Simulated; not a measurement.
# BaY2NiO5, PBE: a self-consistent calculation at fixed positions

Program: an electronic-structure code (development build), plane waves with its own PAW datasets. The cell is strained, with displaced atoms. It was generated, and needn't be a real material.

## Input

Lengths are in Å, energies in eV and positions fractional. Keys for the starting density, mixing and convergence are left out.

```yaml
crystal:
  lattice:
    - [-0.147892, 5.96105, -0.067059]
    - [3.758147, -0.09655, 0.056077]
    - [1.720714, 2.99815, -5.738652]
  atoms:
    - { symbol: Ba, position: [0.50691, 0.999636, 0.004804] }
    - { symbol: "Y", position: [0.225584, 0.220669, 0.589542] }
    - { symbol: "Y", position: [0.758791, 0.777427, 0.412519] }
    - { symbol: Ni, position: [0.008226, 0.456659, 0.998821] }
    - { symbol: O, position: [0.357122, 0.686847, 0.697301] }
    - { symbol: O, position: [0.918848, 0.636143, 0.707714] }
    - { symbol: O, position: [0.586719, 0.343953, 0.321577] }
    - { symbol: O, position: [0.107736, 0.349904, 0.290989] }
    - { symbol: O, position: [0.032308, 0.015178, 0.993893] }
kpoints:
  mp_grid: { grid: [4, 5, 3], shift: [0.0, 0.0, 0.0] }
magnetization:
  spin_polarized: false
scf:
  occupations: { method: fermi_dirac }
  lower_state_search: "off"
hamiltonian:
  pseudopotentials: { kind: paw }
  xc: pbe
basis:
  ecutwfc: 420
```

## Result

- Free energy: -22333.5026 eV per cell, -2481.5003 eV per atom (its zero depends on the PAW datasets)
- Energy extrapolated to zero smearing: -22333.4246 eV per cell
- Valence electrons: 80
- k-points at the start of the run: 31
- Spin: not polarised

Electrons near each atom are the smooth valence density's integral over a sphere (radii in Å: Ba 1.40, Y 1.40, Ni 1.38, O 0.95). The spheres may overlap, only waves up to 11 Å⁻¹ are summed, and the values aren't ionic charges.

| Atom | Electrons |
|---|---|
| Ba 1 | 7.36 |
| Y 2 | 9.24 |
| Y 3 | 8.94 |
| Ni 4 | 18.30 |
| O 5 | 5.71 |
| O 6 | 5.59 |
| O 7 | 5.73 |
| O 8 | 5.58 |
| O 9 | 5.81 |

Long-wave Fourier components of the smooth valence density, as its integral over the cell times exp(-iG·r), in electrons:

| h k l | d, Å | Re | Im |
|---|---|---|---|
| 0 0 1 | 5.730 | 7.40 | 0.48 |
| 1 0 1 | 5.331 | 23.7 | 1.07 |
| 1 0 0 | 5.238 | 17.7 | -3.91 |
| 0 1 0 | 3.598 | -13.3 | -4.23 |
| 0 1 1 | 3.537 | -12.1 | -3.66 |
| 1 -1 0 | 3.249 | -3.73 | 4.13 |
| 1 0 2 | 3.247 | 1.42 | -0.75 |
| 1 0 -1 | 3.184 | 7.79 | -3.17 |
| 1 1 1 | 3.106 | -2.57 | -3.56 |
| 2 0 1 | 2.977 | 13.4 | -3.48 |
| 1 -1 1 | 2.872 | -18.0 | 1.19 |
| 0 0 2 | 2.865 | 11.3 | 0.92 |
| 1 -1 -1 | 2.783 | -19.6 | 7.04 |
| 1 1 0 | 2.745 | -20.7 | -3.60 |

This state isn't known to be the ground state.
